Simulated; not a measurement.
# Se8Hg6, r2SCAN: a self-consistent calculation at fixed positions

Program: an electronic-structure code (development build), plane waves with its own PAW datasets. The cell is a known structure type with other elements put in, then strained and with its atoms displaced. It was generated, and needn't be a real material.

## Input

Lengths are in Å, energies in eV and positions fractional. Keys for the starting density, mixing and convergence are left out.

```yaml
crystal:
  lattice:
    - [-4.557293, 4.559872, 4.490629]
    - [4.482236, -4.382897, 4.238598]
    - [4.414352, 4.239956, -4.313655]
  atoms:
    - { symbol: Se, position: [0.154543, 0.160905, 0.153252] }
    - { symbol: Se, position: [0.854871, 0.531477, 0.996314] }
    - { symbol: Se, position: [0.510837, 0.010946, 0.350963] }
    - { symbol: Se, position: [0.990968, 0.827745, 0.50974] }
    - { symbol: Se, position: [0.343447, 0.490112, 0.987525] }
    - { symbol: Se, position: [0.677365, 0.673457, 0.663196] }
    - { symbol: Se, position: [0.974481, 0.328233, 0.470566] }
    - { symbol: Se, position: [0.505581, 0.01546, 0.835526] }
    - { symbol: Hg, position: [0.246979, 0.641992, 0.364625] }
    - { symbol: Hg, position: [0.382142, 0.27101, 0.629025] }
    - { symbol: Hg, position: [0.759338, 0.878212, 0.114794] }
    - { symbol: Hg, position: [0.136513, 0.766502, 0.867561] }
    - { symbol: Hg, position: [0.612164, 0.367138, 0.255979] }
    - { symbol: Hg, position: [0.871415, 0.135088, 0.742707] }
kpoints:
  mp_grid: { grid: [3, 3, 3], shift: [0.5, 0.0, 0.5] }
magnetization:
  spin_polarized: false
scf:
  occupations: { method: gaussian, width: 0.266 }
  lower_state_search: "off"
hamiltonian:
  pseudopotentials: { kind: paw }
  xc: r2scan
basis:
  ecutwfc: 500
```

## Result

- Free energy: -126787.9292 eV per cell, -9056.2807 eV per atom (its zero depends on the PAW datasets)
- Energy extrapolated to zero smearing: -126787.6976 eV per cell
- Valence electrons: 248
- k-points at the start of the run: 14
- Spin: not polarised

Electrons near each atom are the smooth valence density's integral over a sphere (radii in Å: Se 1.40, Hg 1.40). The spheres may overlap, only waves up to 11 Å⁻¹ are summed, and the values aren't ionic charges.

| Atom | Electrons |
|---|---|
| Se 1 | 14.79 |
| Se 2 | 14.77 |
| Se 3 | 14.81 |
| Se 4 | 14.79 |
| Se 5 | 14.78 |
| Se 6 | 14.79 |
| Se 7 | 14.78 |
| Se 8 | 14.78 |
| Hg 9 | 18.42 |
| Hg 10 | 18.41 |
| Hg 11 | 18.42 |
| Hg 12 | 18.43 |
| Hg 13 | 18.42 |
| Hg 14 | 18.42 |

Long-wave Fourier components of the smooth valence density, as its integral over the cell times exp(-iG·r), in electrons:

| h k l | d, Å | Re | Im |
|---|---|---|---|
| 1 -1 0 | 6.354 | 0.50 | -4.44 |
| 1 0 0 | 6.320 | 1.08 | 3.93 |
| 1 0 -1 | 6.278 | 2.72 | -3.12 |
| 0 1 0 | 6.178 | 2.14 | -0.19 |
| 0 0 1 | 6.155 | -0.30 | 1.86 |
| 0 1 -1 | 6.072 | 3.10 | 1.01 |
| 1 -1 -1 | 4.446 | 4.04 | -2.32 |
| 1 -1 1 | 4.396 | 8.43 | 3.23 |
| 1 1 -1 | 4.362 | -2.17 | 1.73 |
| 2 -1 -1 | 3.697 | 1.55 | 18.3 |
| 2 -1 0 | 3.691 | 2.26 | 19.6 |
| 2 0 -1 | 3.666 | -4.38 | -13.9 |
| 1 -2 0 | 3.606 | -16.4 | 20.4 |
| 1 0 1 | 3.592 | -5.13 | 10.5 |

This state isn't known to be the ground state.
